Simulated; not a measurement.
# Cr2, a composed functional: a self-consistent calculation at fixed positions

Program: an electronic-structure code (development build), plane waves with its own PAW datasets. The cell is a known structure type with other elements put in, at an estimated volume. It was generated, and needn't be a real material.

## Input

Lengths are in Å, energies in eV and positions fractional. Keys for the starting density, mixing and convergence are left out.

```yaml
crystal:
  lattice:
    - [1.313084, 2.274325, 0.0]
    - [-1.313084, 2.274325, 0.0]
    - [0.0, 0.0, 4.240793]
  atoms:
    - { symbol: Cr, position: [0.33333, 0.33334, 0.25], spin: 3.0 }
    - { symbol: Cr, position: [0.66666, 0.66667, 0.75], spin: -3.0 }
kpoints:
  mp_grid: { grid: [8, 8, 4], shift: [0, 0, 0] }
magnetization:
  spin_polarized: true
scf:
  occupations: { method: fermi_dirac, width: 0.0248 }
hamiltonian:
  pseudopotentials: { kind: paw }
  xc: { preset: r2scan0, exx: 0.277 }
basis:
  ecutwfc: 500
```

## Result

- Free energy: -6759.9374 eV per cell, -3379.9687 eV per atom (its zero depends on the PAW datasets)
- Energy extrapolated to zero smearing: -6759.9373 eV per cell
- Valence electrons: 28
- k-points at the start of the run: 30
- Spin: collinear
- Total spin moment of the cell: about 0.0 μB

Electrons near each atom are the smooth valence density's integral over a sphere (radii in Å: Cr 1.40). The spheres may overlap, only waves up to 11 Å⁻¹ are summed, and the values aren't ionic charges. The spin moments are the program's own, from other spheres that don't overlap.

| Atom | Electrons | Spin moment, μB |
|---|---|---|
| Cr 1 | 13.72 | 3.58 |
| Cr 2 | 13.72 | -3.57 |

Long-wave Fourier components of the smooth valence density, as its integral over the cell times exp(-iG·r), in electrons:

| h k l | d, Å | Re | Im |
|---|---|---|---|
| 0 1 0 | 2.274 | -7.63 | 0.00 |
| 1 0 0 | 2.274 | -7.63 | 0.00 |
| 1 1 0 | 2.274 | -7.63 | 0.00 |
| 0 0 2 | 2.120 | -14.1 | 0.00 |
| 0 1 1 | 2.004 | -11.5 | 0.00 |
| 0 1 -1 | 2.004 | 11.5 | 0.00 |
| 1 0 1 | 2.004 | -11.5 | 0.00 |
| 1 0 -1 | 2.004 | 11.5 | 0.00 |
| 1 1 1 | 2.004 | 11.5 | 0.00 |
| 1 1 -1 | 2.004 | -11.5 | 0.00 |
| 0 1 2 | 1.551 | 4.83 | 0.00 |
| 0 1 -2 | 1.551 | 4.83 | 0.00 |
| 1 0 2 | 1.551 | 4.83 | 0.00 |
| 1 0 -2 | 1.551 | 4.83 | 0.00 |

This state isn't known to be the ground state.
